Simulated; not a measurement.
# Cu10As4, r2SCAN: a self-consistent calculation at fixed positions

Program: an electronic-structure code (development build), plane waves with its own PAW datasets. The cell is strained, with displaced atoms. It was generated, and needn't be a real material.

## Input

Lengths are in Å, energies in eV and positions fractional. Keys for the starting density, mixing and convergence are left out.

```yaml
crystal:
  lattice:
    - [-0.074559, 0.089928, 5.655692]
    - [6.125245, -0.029299, -0.081158]
    - [3.071527, 5.522955, -2.773625]
  atoms:
    - { symbol: Cu, position: [0.424264, 0.94597, 0.81378] }
    - { symbol: Cu, position: [0.593492, 0.075966, 0.194259] }
    - { symbol: Cu, position: [0.079829, 0.732987, 0.175885] }
    - { symbol: Cu, position: [0.920403, 0.260434, 0.825353] }
    - { symbol: Cu, position: [0.502754, 0.731889, 0.51184] }
    - { symbol: Cu, position: [0.994348, 0.254047, 0.483955] }
    - { symbol: Cu, position: [0.497649, 0.254069, 0.496153] }
    - { symbol: Cu, position: [0.014074, 0.734748, 0.528176] }
    - { symbol: Cu, position: [0.23529, 0.518092, 0.970959] }
    - { symbol: Cu, position: [0.748126, 0.482964, 0.013546] }
    - { symbol: As, position: [0.133888, 0.124442, 0.246316] }
    - { symbol: As, position: [0.891576, 0.90546, 0.757225] }
    - { symbol: As, position: [0.384463, 0.336274, 0.747202] }
    - { symbol: As, position: [0.630172, 0.622511, 0.261027] }
kpoints:
  mp_grid: { grid: [4, 4, 3], shift: [0.0, 0.0, 0.0] }
magnetization:
  spin_polarized: false
scf:
  occupations: { method: gaussian, width: 0.1184 }
  lower_state_search: "off"
hamiltonian:
  pseudopotentials: { kind: paw }
  xc: r2scan
basis:
  ecutwfc: 500
```

## Result

- Free energy: -85769.1044 eV per cell, -6126.3646 eV per atom (its zero depends on the PAW datasets)
- Energy extrapolated to zero smearing: -85769.0915 eV per cell
- Valence electrons: 250
- k-points at the start of the run: 26
- Spin: not polarised

Electrons near each atom are the smooth valence density's integral over a sphere (radii in Å: Cu 1.40, As 1.40). The spheres may overlap, only waves up to 11 Å⁻¹ are summed, and the values aren't ionic charges.

| Atom | Electrons |
|---|---|
| Cu 1 | 18.70 |
| Cu 2 | 18.51 |
| Cu 3 | 18.59 |
| Cu 4 | 18.68 |
| Cu 5 | 18.66 |
| Cu 6 | 18.84 |
| Cu 7 | 18.89 |
| Cu 8 | 18.66 |
| Cu 9 | 18.67 |
| Cu 10 | 18.67 |
| As 11 | 14.35 |
| As 12 | 14.36 |
| As 13 | 14.46 |
| As 14 | 14.34 |

Long-wave Fourier components of the smooth valence density, as its integral over the cell times exp(-iG·r), in electrons:

| h k l | d, Å | Re | Im |
|---|---|---|---|
| 0 0 1 | 5.580 | -6.44 | 3.50 |
| 0 1 0 | 5.389 | -6.21 | -6.29 |
| 0 1 1 | 5.348 | -3.08 | 2.86 |
| 1 0 0 | 5.110 | 2.04 | 0.20 |
| 1 0 -1 | 4.977 | -0.63 | 0.40 |
| 1 -1 -1 | 4.208 | -3.31 | -0.19 |
| 1 1 0 | 4.100 | -1.43 | 2.16 |
| 1 -1 0 | 3.411 | -10.3 | -3.67 |
| 1 1 1 | 3.332 | -1.87 | 0.66 |
| 1 -1 -2 | 3.312 | 15.8 | 2.54 |
| 1 1 -1 | 3.277 | 0.86 | 1.35 |
| 0 1 -1 | 3.192 | -28.0 | -3.02 |
| 0 1 2 | 3.166 | -29.8 | 3.51 |
| 1 0 1 | 3.155 | 10.8 | 1.44 |

This state isn't known to be the ground state.
